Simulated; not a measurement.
# Te4Cs4Mn2, a composed functional: a self-consistent calculation at fixed positions

Program: an electronic-structure code (development build), plane waves with its own PAW datasets. The cell is a known structure type with other elements put in, at an estimated volume. It was generated, and needn't be a real material.

## Input

Lengths are in Å, energies in eV and positions fractional. Keys for the starting density, mixing and convergence are left out.

```yaml
crystal:
  lattice:
    - [0.0, 0.0, 7.139996]
    - [7.824807, 0.0, 0.0]
    - [3.912403, 7.435454, -3.569998]
  atoms:
    - { symbol: Te, position: [0.8948, 0.2984, 0.7896] }
    - { symbol: Te, position: [0.1052, 0.7016, 0.2104] }
    - { symbol: Te, position: [0.6052, 0.088, 0.2104] }
    - { symbol: Te, position: [0.3948, 0.912, 0.7896] }
    - { symbol: Cs, position: [0.1451, 0.1845, 0.2902] }
    - { symbol: Cs, position: [0.8549, 0.8155, 0.7098] }
    - { symbol: Cs, position: [0.3549, 0.4747, 0.7098] }
    - { symbol: Cs, position: [0.6451, 0.5253, 0.2902] }
    - { symbol: Mn, position: [0.25, 0.0, 0.0] }
    - { symbol: Mn, position: [0.75, 0.0, 0.0] }
kpoints:
  mp_grid: { grid: [3, 3, 3], shift: [0.0, 0.0, 0.5] }
magnetization:
  spin_polarized: false
scf:
  occupations: { method: fermi_dirac }
  lower_state_search: "off"
hamiltonian:
  pseudopotentials: { kind: paw }
  xc: { exchange: r2scan, correlation: pbe }
basis:
  ecutwfc: 500
```

## Result

- Free energy: -58529.6859 eV per cell, -5852.9686 eV per atom (its zero depends on the PAW datasets)
- Energy extrapolated to zero smearing: -58529.4997 eV per cell
- Valence electrons: 130
- k-points at the start of the run: 8
- Spin: not polarised

Electrons near each atom are the smooth valence density's integral over a sphere (radii in Å: Te 1.40, Cs 1.40, Mn 1.40). The spheres may overlap, only waves up to 11 Å⁻¹ are summed, and the values aren't ionic charges.

| Atom | Electrons |
|---|---|
| Te 1 | 14.16 |
| Te 2 | 14.16 |
| Te 3 | 14.16 |
| Te 4 | 14.16 |
| Cs 5 | 6.71 |
| Cs 6 | 6.71 |
| Cs 7 | 6.71 |
| Cs 8 | 6.71 |
| Mn 9 | 13.99 |
| Mn 10 | 13.99 |

Long-wave Fourier components of the smooth valence density, as its integral over the cell times exp(-iG·r), in electrons:

| h k l | d, Å | Re | Im |
|---|---|---|---|
| 0 0 1 | 7.436 | 35.1 | 0.00 |
| 0 1 1 | 6.925 | 35.3 | 0.00 |
| 0 1 0 | 6.925 | 35.3 | 0.00 |
| 1 1 -1 | 4.302 | -27.1 | 0.00 |
| 1 1 1 | 4.302 | 27.1 | 0.00 |
| 1 -1 0 | 4.302 | -27.1 | 0.00 |
| 1 -1 -2 | 4.302 | 27.1 | 0.00 |
| 0 1 2 | 4.187 | 26.0 | 0.00 |
| 0 1 -1 | 4.187 | 26.0 | 0.00 |
| 0 2 1 | 3.912 | -21.0 | 0.00 |
| 0 0 2 | 3.718 | -30.9 | 0.00 |
| 2 0 -1 | 3.570 | 36.8 | 0.00 |
| 0 2 2 | 3.462 | 16.4 | 0.00 |
| 0 2 0 | 3.462 | 16.4 | 0.00 |

This state isn't known to be the ground state.
